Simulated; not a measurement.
# NaNbO3, r2SCAN: a self-consistent calculation at fixed positions

Program: an electronic-structure code (development build), plane waves with its own PAW datasets. The cell is strained, with displaced atoms. It was generated, and needn't be a real material.

## Input

Lengths are in Å, energies in eV and positions fractional. Keys for the starting density, mixing and convergence are left out.

```yaml
crystal:
  lattice:
    - [3.909399, -0.008391, 0.007947]
    - [-0.008391, 3.91539, -0.006062]
    - [0.007947, -0.006062, 3.91024]
  atoms:
    - { symbol: Na, position: [0.997794, 0.961748, 0.012483] }
    - { symbol: Nb, position: [0.501016, 0.514131, 0.500017] }
    - { symbol: O, position: [0.492437, 0.493688, 0.011297] }
    - { symbol: O, position: [0.988476, 0.498605, 0.469981] }
    - { symbol: O, position: [0.493637, 0.991494, 0.481717] }
kpoints:
  mp_grid: { grid: [5, 5, 5], shift: [0.5, 0.0, 0.0] }
magnetization:
  spin_polarized: false
scf:
  occupations: { method: gaussian, width: 0.0513 }
  lower_state_search: "off"
hamiltonian:
  pseudopotentials: { kind: paw }
  xc: r2scan
basis:
  ecutwfc: 500
```

## Result

- Free energy: -7763.5739 eV per cell, -1552.7148 eV per atom (its zero depends on the PAW datasets)
- Energy extrapolated to zero smearing: -7763.5739 eV per cell
- Valence electrons: 40
- k-points at the start of the run: 63
- Spin: not polarised

Electrons near each atom are the smooth valence density's integral over a sphere (radii in Å: Na 1.40, Nb 1.40, O 0.95). The spheres may overlap, only waves up to 11 Å⁻¹ are summed, and the values aren't ionic charges.

| Atom | Electrons |
|---|---|
| Na 1 | 8.23 |
| Nb 2 | 12.26 |
| O 3 | 5.83 |
| O 4 | 5.83 |
| O 5 | 5.83 |

Long-wave Fourier components of the smooth valence density, as the integral over the cell of the density times exp(-iG·r), in electrons:

| h k l | d, Å | Re | Im |
|---|---|---|---|
| 0 1 0 | 3.915 | -6.38 | 2.53 |
| 0 0 1 | 3.910 | -6.09 | -2.53 |
| 1 0 0 | 3.909 | -6.19 | 0.09 |
| 1 -1 0 | 2.772 | 7.96 | -1.13 |
| 0 1 -1 | 2.771 | 7.74 | 0.48 |
| 1 0 1 | 2.770 | 8.21 | -0.82 |
| 0 1 1 | 2.763 | 7.99 | 0.73 |
| 1 1 0 | 2.760 | 7.89 | 0.63 |
| 1 0 -1 | 2.759 | 8.12 | 0.21 |
| 1 -1 1 | 2.267 | 11.5 | -1.12 |
| 1 -1 -1 | 2.256 | 11.8 | -1.85 |
| 1 1 1 | 2.256 | 11.6 | 3.21 |
| 1 1 -1 | 2.254 | 11.5 | 2.47 |
| 0 2 0 | 1.958 | 17.1 | 2.42 |

This state isn't known to be the ground state.
